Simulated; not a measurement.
# KF6Cr, a composed functional +U: a self-consistent calculation at fixed positions

Program: an electronic-structure code (development build), plane waves with its own PAW datasets. The cell is a slab in vacuum. It was generated, and needn't be a real material.

## Input

Lengths are in Å, energies in eV and positions fractional. Keys for the starting density, mixing and convergence are left out.

```yaml
crystal:
  lattice:
    - [4.857509, 0.0, 0.0]
    - [0.913816, 4.650432, 0.0]
    - [0.0, 0.0, 12.355174]
  atoms:
    - { symbol: K, position: [0.53873, 0.45028, 0.126723] }
    - { symbol: F, position: [0.742574, 0.874884, 0.042247] }
    - { symbol: F, position: [0.094172, 0.246453, 0.030481] }
    - { symbol: F, position: [0.878132, 0.123444, 0.263356] }
    - { symbol: F, position: [0.362016, 0.022365, 0.194986] }
    - { symbol: F, position: [0.383521, 0.59986, 0.350438] }
    - { symbol: F, position: [0.026533, 0.611488, 0.202725] }
    - { symbol: Cr, position: [0.136199, 0.833035, 0.308426] }
kpoints:
  mp_grid: { grid: [4, 4, 1], shift: [0.0, 0.5, 0.0] }
magnetization:
  spin_polarized: true
scf:
  occupations: { method: fermi_dirac, width: 0.015 }
hamiltonian:
  pseudopotentials: { kind: paw }
  xc: { exchange: r2scan, correlation: pbe }
  hubbard:
    projectors: all-electron-ortho-atomic
    sites: [{ species: Cr, l: d, u_eff: 1.29 }]
basis:
  ecutwfc: 500
```

## Result

- Free energy: -9778.7052 eV per cell, -1222.3382 eV per atom (its zero depends on the PAW datasets)
- Energy extrapolated to zero smearing: -9778.7052 eV per cell
- Valence electrons: 65
- k-points at the start of the run: 8
- Spin: collinear
- Total spin moment of the cell: about -1.0 μB

Electrons near each atom are the smooth valence density's integral over a sphere (radii in Å: K 1.40, F 0.96, Cr 1.40). The spheres may overlap, only waves up to 11 Å⁻¹ are summed, and the values aren't ionic charges. The spin moments are the program's own, from other spheres that don't overlap.

| Atom | Electrons | Spin moment, μB |
|---|---|---|
| K 1 | 7.86 | 0.00 |
| F 2 | 6.44 | 0.68 |
| F 3 | 6.37 | 0.80 |
| F 4 | 6.78 | 0.00 |
| F 5 | 6.65 | 0.13 |
| F 6 | 6.95 | -0.04 |
| F 7 | 6.72 | 0.06 |
| Cr 8 | 15.28 | -1.80 |

Eigenvalues of the Hubbard occupation matrices (spin up; spin down):

- Cr 8 3d: 0.07 0.13 0.16 0.17 0.26; 0.26 0.32 0.75 0.95 0.97

Long-wave Fourier components of the smooth valence density, as its integral over the cell times exp(-iG·r), in electrons:

| h k l | d, Å | Re | Im |
|---|---|---|---|
| 0 0 1 | 12.355 | 14.6 | -47.5 |
| 0 0 2 | 6.178 | -16.9 | -5.91 |
| 1 0 0 | 4.766 | 7.69 | -9.76 |
| 0 1 0 | 4.650 | 4.67 | 8.22 |
| 1 0 1 | 4.447 | -9.53 | 0.98 |
| 1 0 -1 | 4.447 | 10.9 | 12.7 |
| 0 1 1 | 4.352 | 10.5 | -10.9 |
| 0 1 -1 | 4.352 | -7.40 | -3.97 |
| 0 0 3 | 4.118 | 11.6 | 4.18 |
| 1 0 2 | 3.774 | 2.54 | 13.6 |
| 1 0 -2 | 3.774 | -13.5 | 5.07 |
| 0 1 2 | 3.715 | -12.4 | -6.10 |
| 0 1 -2 | 3.715 | 5.25 | -9.65 |
| 1 1 0 | 3.705 | 12.1 | 2.59 |

This state isn't known to be the ground state.
